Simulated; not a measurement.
# DyIrF6, r2SCAN: a self-consistent calculation at fixed positions

Program: an electronic-structure code (development build), plane waves with its own PAW datasets. The cell is a known structure type with other elements put in, then strained and with its atoms displaced. It was generated, and needn't be a real material.

## Input

Lengths are in Å, energies in eV and positions fractional. Keys for the starting density, mixing and convergence are left out.

```yaml
crystal:
  lattice:
    - [2.578194, 4.497058, -0.148066]
    - [-2.766642, 4.605858, 0.040044]
    - [-2.872629, 1.515584, 4.894355]
  atoms:
    - { symbol: Dy, position: [0.47635, 0.999498, 0.500093] }
    - { symbol: Ir, position: [0.973807, 0.063264, 0.955967] }
    - { symbol: F, position: [0.273958, 0.078961, 0.840037] }
    - { symbol: F, position: [0.659369, 0.427059, 0.801125] }
    - { symbol: F, position: [0.914048, 0.911161, 0.759435] }
    - { symbol: F, position: [0.74518, 0.896553, 0.226664] }
    - { symbol: F, position: [0.369497, 0.497049, 0.240094] }
    - { symbol: F, position: [0.122242, 0.161458, 0.201745] }
kpoints:
  mp_grid: { grid: [4, 5, 4], shift: [0.5, 0.5, 0.5] }
magnetization:
  spin_polarized: false
scf:
  occupations: { method: fermi_dirac }
  lower_state_search: standard
hamiltonian:
  pseudopotentials: { kind: paw }
  xc: r2scan
total_charge: 1
basis:
  ecutwfc: 500
```

## Result

- Free energy: -27426.4931 eV per cell, -3428.3116 eV per atom (its zero depends on the PAW datasets)
- Energy extrapolated to zero smearing: -27426.3151 eV per cell
- Valence electrons: 78
- k-points at the start of the run: 40
- Spin: not polarised

Electrons near each atom are the smooth valence density's integral over a sphere (radii in Å: Dy 1.40, Ir 1.40, F 0.96). The spheres may overlap, only waves up to 11 Å⁻¹ are summed, and the values aren't ionic charges.

| Atom | Electrons |
|---|---|
| Dy 1 | 17.86 |
| Ir 2 | 18.10 |
| F 3 | 6.85 |
| F 4 | 7.22 |
| F 5 | 6.83 |
| F 6 | 6.69 |
| F 7 | 6.73 |
| F 8 | 6.81 |

Long-wave Fourier components of the smooth valence density, as its integral over the cell times exp(-iG·r), in electrons:

| h k l | d, Å | Re | Im |
|---|---|---|---|
| 0 0 1 | 4.808 | 5.82 | 2.29 |
| 0 1 1 | 4.523 | 0.37 | -2.01 |
| 1 1 0 | 4.369 | 0.38 | -4.28 |
| 1 0 0 | 4.224 | -1.64 | -0.62 |
| 1 0 -1 | 3.960 | 31.4 | -2.82 |
| 0 1 0 | 3.845 | 32.2 | -8.38 |
| 1 1 1 | 3.803 | 30.0 | 4.11 |
| 0 1 2 | 2.928 | 19.5 | 2.12 |
| 1 1 -1 | 2.861 | 14.7 | -11.1 |
| 1 0 1 | 2.723 | 14.9 | 5.02 |
| 1 2 1 | 2.685 | 5.06 | 1.21 |
| 1 -1 -1 | 2.666 | 5.56 | 5.32 |
| 2 1 0 | 2.589 | 7.72 | 5.31 |
| 1 0 -2 | 2.516 | -5.31 | -3.58 |

This state isn't known to be the ground state.
